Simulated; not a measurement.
# Yb2Cl2O4H4, a composed functional: a self-consistent calculation at fixed positions

Program: an electronic-structure code (development build), plane waves with its own PAW datasets. The cell is strained, with displaced atoms. It was generated, and needn't be a real material.

## Input

Lengths are in Å, energies in eV and positions fractional. Keys for the starting density, mixing and convergence are left out.

```yaml
crystal:
  lattice:
    - [6.052932, -0.019817, -0.002044]
    - [-0.011319, 3.447977, 0.005972]
    - [-1.704547, 0.016255, 6.145227]
  atoms:
    - { symbol: Yb, position: [0.278011, 0.24997, 0.103324] }
    - { symbol: Yb, position: [0.713922, 0.755774, 0.882708] }
    - { symbol: Cl, position: [0.223099, 0.749232, 0.423264] }
    - { symbol: Cl, position: [0.776007, 0.25936, 0.575946] }
    - { symbol: O, position: [0.101973, 0.745694, 0.903275] }
    - { symbol: O, position: [0.89749, 0.248137, 0.097007] }
    - { symbol: H, position: [0.132267, 0.741773, 0.761023] }
    - { symbol: H, position: [0.873126, 0.244229, 0.234404] }
    - { symbol: O, position: [0.537425, 0.751692, 0.15607] }
    - { symbol: O, position: [0.458867, 0.249634, 0.836181] }
    - { symbol: H, position: [0.652886, 0.742711, 0.304667] }
    - { symbol: H, position: [0.361321, 0.252188, 0.692983] }
kpoints:
  mp_grid: { grid: [3, 5, 3], shift: [0.0, 0.0, 0.0] }
magnetization:
  spin_polarized: false
scf:
  occupations: { method: cold, width: 0.2414 }
  lower_state_search: "off"
hamiltonian:
  pseudopotentials: { kind: paw }
  xc: { exchange: { b88: 0.82, rpw86: 0.18 }, correlation: lyp }
basis:
  ecutwfc: 420
```

## Result

- Free energy: -32177.2335 eV per cell, -2681.4361 eV per atom (its zero depends on the PAW datasets)
- Energy extrapolated to zero smearing: -32177.3650 eV per cell
- Valence electrons: 90
- k-points at the start of the run: 23
- Spin: not polarised

Electrons near each atom are the smooth valence density's integral over a sphere (radii in Å: Yb 1.40, Cl 1.28, O 0.95, H 0.66). The spheres may overlap, only waves up to 11 Å⁻¹ are summed, and the values aren't ionic charges.

| Atom | Electrons |
|---|---|
| Yb 1 | 22.17 |
| Yb 2 | 22.15 |
| Cl 3 | 6.29 |
| Cl 4 | 6.31 |
| O 5 | 5.93 |
| O 6 | 5.96 |
| H 7 | 1.04 |
| H 8 | 1.17 |
| O 9 | 5.88 |
| O 10 | 5.96 |
| H 11 | 0.94 |
| H 12 | 1.12 |

Long-wave Fourier components of the smooth valence density, as its integral over the cell times exp(-iG·r), in electrons:

| h k l | d, Å | Re | Im |
|---|---|---|---|
| 0 0 1 | 6.145 | 37.1 | 1.54 |
| 1 0 0 | 5.832 | -8.25 | -0.29 |
| 1 0 -1 | 4.942 | 16.2 | -0.15 |
| 1 0 1 | 3.758 | -25.0 | -2.16 |
| 0 1 0 | 3.448 | 0.32 | -0.03 |
| 1 0 -2 | 3.079 | 24.6 | -1.99 |
| 0 0 2 | 3.072 | 7.76 | 0.31 |
| 0 1 1 | 3.011 | -14.5 | -0.60 |
| 0 1 -1 | 3.002 | 15.7 | -0.89 |
| 1 -1 0 | 2.975 | 21.5 | 1.29 |
| 1 1 0 | 2.961 | -22.0 | -0.26 |
| 2 0 -1 | 2.959 | -19.2 | -0.25 |
| 2 0 0 | 2.916 | -25.9 | -1.31 |
| 1 -1 -1 | 2.837 | 18.3 | 0.44 |

This state isn't known to be the ground state.
